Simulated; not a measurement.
# Pd2NdSi2, PBE: a self-consistent calculation at fixed positions

Program: an electronic-structure code (development build), plane waves with its own PAW datasets. The cell is disordered. It was generated, and needn't be a real material.

## Input

Lengths are in Å, energies in eV and positions fractional. Keys for the starting density, mixing and convergence are left out.

```yaml
crystal:
  lattice:
    - [4.317259, 0.856839, -0.25211]
    - [-0.161964, 5.312239, -0.194117]
    - [0.317834, 0.159928, 3.920467]
  atoms:
    - { symbol: Pd, position: [0.185122, 0.47113, 0.952073] }
    - { symbol: Pd, position: [0.074102, 0.869635, 0.609426] }
    - { symbol: Nd, position: [0.595571, 0.805297, 0.122762] }
    - { symbol: Si, position: [0.017179, 0.114953, 0.119172] }
    - { symbol: Si, position: [0.465784, 0.271251, 0.463702] }
kpoints:
  mp_grid: { grid: [4, 4, 5], shift: [0.5, 0.5, 0.0] }
magnetization:
  spin_polarized: false
scf:
  occupations: { method: fermi_dirac }
  lower_state_search: "off"
hamiltonian:
  pseudopotentials: { kind: paw }
  xc: pbe
basis:
  ecutwfc: 420
```

## Result

- Free energy: -22547.8763 eV per cell, -4509.5753 eV per atom (its zero depends on the PAW datasets)
- Energy extrapolated to zero smearing: -22547.6121 eV per cell
- Valence electrons: 58
- k-points at the start of the run: 40
- Spin: not polarised

Electrons near each atom are the smooth valence density's integral over a sphere (radii in Å: Pd 1.40, Nd 1.40, Si 1.40). The spheres may overlap, only waves up to 11 Å⁻¹ are summed, and the values aren't ionic charges.

| Atom | Electrons |
|---|---|
| Pd 1 | 17.65 |
| Pd 2 | 17.63 |
| Nd 3 | 11.77 |
| Si 4 | 3.91 |
| Si 5 | 3.29 |

Long-wave Fourier components of the smooth valence density, as its integral over the cell times exp(-iG·r), in electrons:

| h k l | d, Å | Re | Im |
|---|---|---|---|
| 0 1 0 | 5.244 | 0.66 | 14.0 |
| 1 0 0 | 4.345 | 11.0 | -15.2 |
| 0 0 1 | 3.935 | 8.32 | 5.04 |
| 1 1 0 | 3.658 | -0.51 | 11.4 |
| 0 1 -1 | 3.152 | -14.0 | -3.07 |
| 0 1 1 | 3.142 | -16.4 | -4.28 |
| 1 -1 0 | 3.102 | 3.69 | 6.35 |
| 1 0 1 | 2.961 | 3.15 | 7.78 |
| 1 0 -1 | 2.874 | -14.1 | -14.2 |
| 1 1 1 | 2.711 | -23.7 | 9.64 |
| 1 1 -1 | 2.649 | -8.63 | -5.13 |
| 0 2 0 | 2.622 | 4.46 | 17.0 |
| 1 -1 1 | 2.464 | 3.40 | 20.1 |
| 1 2 0 | 2.431 | 12.1 | -3.01 |

This state isn't known to be the ground state.
